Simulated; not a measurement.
# Au3Lu, r2SCAN with spin-orbit coupling: a self-consistent calculation at fixed positions

Program: an electronic-structure code (development build), plane waves with its own PAW datasets. The cell is a known structure type with other elements put in, then strained and with its atoms displaced. It was generated, and needn't be a real material.

## Input

Lengths are in Å, energies in eV and positions fractional. Keys for the starting density, mixing and convergence are left out.

```yaml
crystal:
  lattice:
    - [4.367351, -0.011983, -0.11474]
    - [-0.011983, 4.239196, -0.048884]
    - [-0.11474, -0.048884, 4.323775]
  atoms:
    - { symbol: Au, position: [0.06205, 0.513314, 0.463602] }
    - { symbol: Au, position: [0.514264, 0.021734, 0.481674] }
    - { symbol: Au, position: [0.458838, 0.509985, 0.007462] }
    - { symbol: Lu, position: [0.916494, 0.06694, 0.996868] }
kpoints:
  mp_grid: { grid: [4, 4, 4], shift: [0.5, 0.0, 0.0] }
magnetization:
  noncollinear: true
  spin_orbit: true
scf:
  occupations: { method: cold, width: 0.0431 }
hamiltonian:
  pseudopotentials: { kind: paw_fr }
  xc: r2scan
basis:
  ecutwfc: 500
```

## Result

- Free energy: -54136.2994 eV per cell, -13534.0748 eV per atom (its zero depends on the PAW datasets)
- Energy extrapolated to zero smearing: -54136.2993 eV per cell
- Valence electrons: 82
- k-points at the start of the run: 32
- Spin: spinor wavefunctions, with every site's spin moment under 0.01 μB

Electrons near each atom are the smooth valence density's integral over a sphere (radii in Å: Au 1.40, Lu 1.40). The spheres may overlap, only waves up to 11 Å⁻¹ are summed, and the values aren't ionic charges.

| Atom | Electrons |
|---|---|
| Au 1 | 17.92 |
| Au 2 | 17.90 |
| Au 3 | 17.94 |
| Lu 4 | 22.88 |

Long-wave Fourier components of the smooth valence density, as its integral over the cell times exp(-iG·r), in electrons:

| h k l | d, Å | Re | Im |
|---|---|---|---|
| 1 0 0 | 4.363 | 2.05 | 2.12 |
| 0 0 1 | 4.318 | 5.80 | -5.40 |
| 0 1 0 | 4.238 | 3.51 | -8.12 |
| 1 0 -1 | 3.154 | 5.75 | 9.47 |
| 0 1 -1 | 3.060 | 3.54 | -7.92 |
| 1 -1 0 | 3.050 | -1.82 | 20.9 |
| 1 1 0 | 3.030 | 6.67 | 12.1 |
| 1 0 1 | 2.991 | 3.34 | 8.48 |
| 0 1 1 | 2.991 | 3.99 | -3.49 |
| 1 1 -1 | 2.545 | 41.8 | -6.01 |
| 1 -1 -1 | 2.515 | 36.4 | 10.1 |
| 1 -1 1 | 2.468 | 36.7 | 15.8 |
| 1 1 1 | 2.421 | 42.2 | -0.03 |
| 2 0 0 | 2.181 | 27.5 | 8.69 |

This state isn't known to be the ground state.
